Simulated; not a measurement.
# Se2La2Tl4, a composed functional: a self-consistent calculation at fixed positions

Program: an electronic-structure code (development build), plane waves with its own PAW datasets. The cell is a known structure type with other elements put in, at an estimated volume. It was generated, and needn't be a real material.

## Input

Lengths are in Å, energies in eV and positions fractional. Keys for the starting density, mixing and convergence are left out.

```yaml
crystal:
  lattice:
    - [4.636565, 0.0, 0.0]
    - [2.318283, -5.593017, 0.0]
    - [0.0, 0.0, -8.427038]
  atoms:
    - { symbol: Se, position: [0.28306, 0.43388, 0.75] }
    - { symbol: Se, position: [0.71694, 0.56612, 0.25] }
    - { symbol: La, position: [0.56698, 0.86604, 0.75] }
    - { symbol: La, position: [0.43302, 0.13396, 0.25] }
    - { symbol: Tl, position: [0.14403, 0.71194, 0.44878] }
    - { symbol: Tl, position: [0.85597, 0.28806, 0.94878] }
    - { symbol: Tl, position: [0.85597, 0.28806, 0.55122] }
    - { symbol: Tl, position: [0.14403, 0.71194, 0.05122] }
kpoints:
  mp_grid: { grid: [4, 3, 2], shift: [0.0, 0.5, 0.0] }
magnetization:
  spin_polarized: false
scf:
  occupations: { method: fermi_dirac }
  lower_state_search: "off"
hamiltonian:
  pseudopotentials: { kind: paw }
  xc: { exchange: { b88: 0.4, rpw86: 0.6 }, correlation: vwn5 }
basis:
  ecutwfc: 420
```

## Result

- Free energy: -70215.2288 eV per cell, -8776.9036 eV per atom (its zero depends on the PAW datasets)
- Energy extrapolated to zero smearing: -70215.0770 eV per cell
- Valence electrons: 106
- k-points at the start of the run: 14
- Spin: not polarised

Electrons near each atom are the smooth valence density's integral over a sphere (radii in Å: Se 1.40, La 1.40, Tl 1.40). The spheres may overlap, only waves up to 11 Å⁻¹ are summed, and the values aren't ionic charges.

| Atom | Electrons |
|---|---|
| Se 1 | 15.10 |
| Se 2 | 15.10 |
| La 3 | 8.21 |
| La 4 | 8.21 |
| Tl 5 | 11.39 |
| Tl 6 | 11.39 |
| Tl 7 | 11.39 |
| Tl 8 | 11.39 |

Long-wave Fourier components of the smooth valence density, as its integral over the cell times exp(-iG·r), in electrons:

| h k l | d, Å | Re | Im |
|---|---|---|---|
| 0 1 0 | 5.593 | -25.5 | 0.00 |
| 0 1 1 | 4.660 | 12.7 | 0.00 |
| 0 1 -1 | 4.660 | -12.7 | 0.00 |
| 1 0 0 | 4.283 | 6.06 | 0.00 |
| 1 1 0 | 4.283 | 6.06 | 0.00 |
| 0 0 2 | 4.213 | -8.84 | 0.00 |
| 1 0 1 | 3.818 | 11.3 | 0.00 |
| 1 0 -1 | 3.818 | -11.3 | 0.00 |
| 1 1 1 | 3.818 | -11.3 | 0.00 |
| 1 1 -1 | 3.818 | 11.3 | 0.00 |
| 0 1 2 | 3.365 | 9.34 | 0.00 |
| 0 1 -2 | 3.365 | 9.34 | 0.00 |
| 1 1 2 | 3.004 | 25.6 | 0.00 |
| 1 1 -2 | 3.004 | 25.6 | 0.00 |

This state isn't known to be the ground state.
